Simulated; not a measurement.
# Sr4Cd8, PBE: a self-consistent calculation at fixed positions

Program: an electronic-structure code (development build), plane waves with its own PAW datasets. The cell is strained, with displaced atoms. It was generated, and needn't be a real material.

## Input

Lengths are in Å, energies in eV and positions fractional. Keys for the starting density, mixing and convergence are left out.

```yaml
crystal:
  lattice:
    - [2.550782, 4.027425, 4.240188]
    - [5.047019, -8.141271, 0.11446]
    - [2.447515, 4.083146, -4.231329]
  atoms:
    - { symbol: Sr, position: [0.696899, 0.416319, 0.664663] }
    - { symbol: Sr, position: [0.149493, 0.843991, 0.006346] }
    - { symbol: Sr, position: [0.746062, 0.102569, 0.867229] }
    - { symbol: Sr, position: [0.297551, 0.61484, 0.45885] }
    - { symbol: Cd, position: [0.085899, 0.248533, 0.4393] }
    - { symbol: Cd, position: [0.580368, 0.716974, 0.022055] }
    - { symbol: Cd, position: [0.345203, 0.044257, 0.67221] }
    - { symbol: Cd, position: [0.791879, 0.517641, 0.104704] }
    - { symbol: Cd, position: [0.315803, 0.243044, 0.053357] }
    - { symbol: Cd, position: [0.837831, 0.740718, 0.530544] }
    - { symbol: Cd, position: [0.194437, 0.428333, 0.859266] }
    - { symbol: Cd, position: [0.705432, 0.967474, 0.401999] }
kpoints:
  mp_grid: { grid: [3, 2, 3], shift: [0.5, 0.5, 0.5] }
magnetization:
  spin_polarized: false
scf:
  occupations: { method: fermi_dirac }
  lower_state_search: "off"
hamiltonian:
  pseudopotentials: { kind: paw }
  xc: pbe
basis:
  ecutwfc: 420
```

## Result

- Free energy: -80213.2583 eV per cell, -6684.4382 eV per atom (its zero depends on the PAW datasets)
- Energy extrapolated to zero smearing: -80213.1124 eV per cell
- Valence electrons: 200
- k-points at the start of the run: 9
- Spin: not polarised

Electrons near each atom are the smooth valence density's integral over a sphere (radii in Å: Sr 1.40, Cd 1.40). The spheres may overlap, only waves up to 11 Å⁻¹ are summed, and the values aren't ionic charges.

| Atom | Electrons |
|---|---|
| Sr 1 | 8.12 |
| Sr 2 | 8.01 |
| Sr 3 | 8.12 |
| Sr 4 | 8.02 |
| Cd 5 | 18.82 |
| Cd 6 | 18.81 |
| Cd 7 | 18.88 |
| Cd 8 | 18.85 |
| Cd 9 | 18.88 |
| Cd 10 | 18.77 |
| Cd 11 | 18.83 |
| Cd 12 | 18.85 |

Long-wave Fourier components of the smooth valence density, as its integral over the cell times exp(-iG·r), in electrons:

| h k l | d, Å | Re | Im |
|---|---|---|---|
| 0 1 0 | 8.565 | -5.42 | -4.52 |
| 1 0 0 | 6.049 | -2.84 | 2.69 |
| 0 0 1 | 5.965 | 4.45 | 7.03 |
| 0 1 -1 | 5.902 | -39.6 | -7.76 |
| 1 -1 0 | 5.826 | 31.5 | 9.84 |
| 1 -1 1 | 4.756 | 14.6 | -24.2 |
| 1 1 0 | 4.366 | -59.8 | -11.2 |
| 0 2 0 | 4.283 | -5.37 | -4.13 |
| 0 1 1 | 4.274 | -22.7 | -0.55 |
| 1 0 1 | 4.261 | 0.74 | -18.6 |
| 1 0 -1 | 4.234 | -40.8 | -8.98 |
| 0 2 -1 | 4.204 | 1.01 | -12.6 |
| 1 -2 0 | 4.122 | -14.8 | 1.70 |
| 1 -2 1 | 4.063 | 61.1 | -8.19 |

This state isn't known to be the ground state.
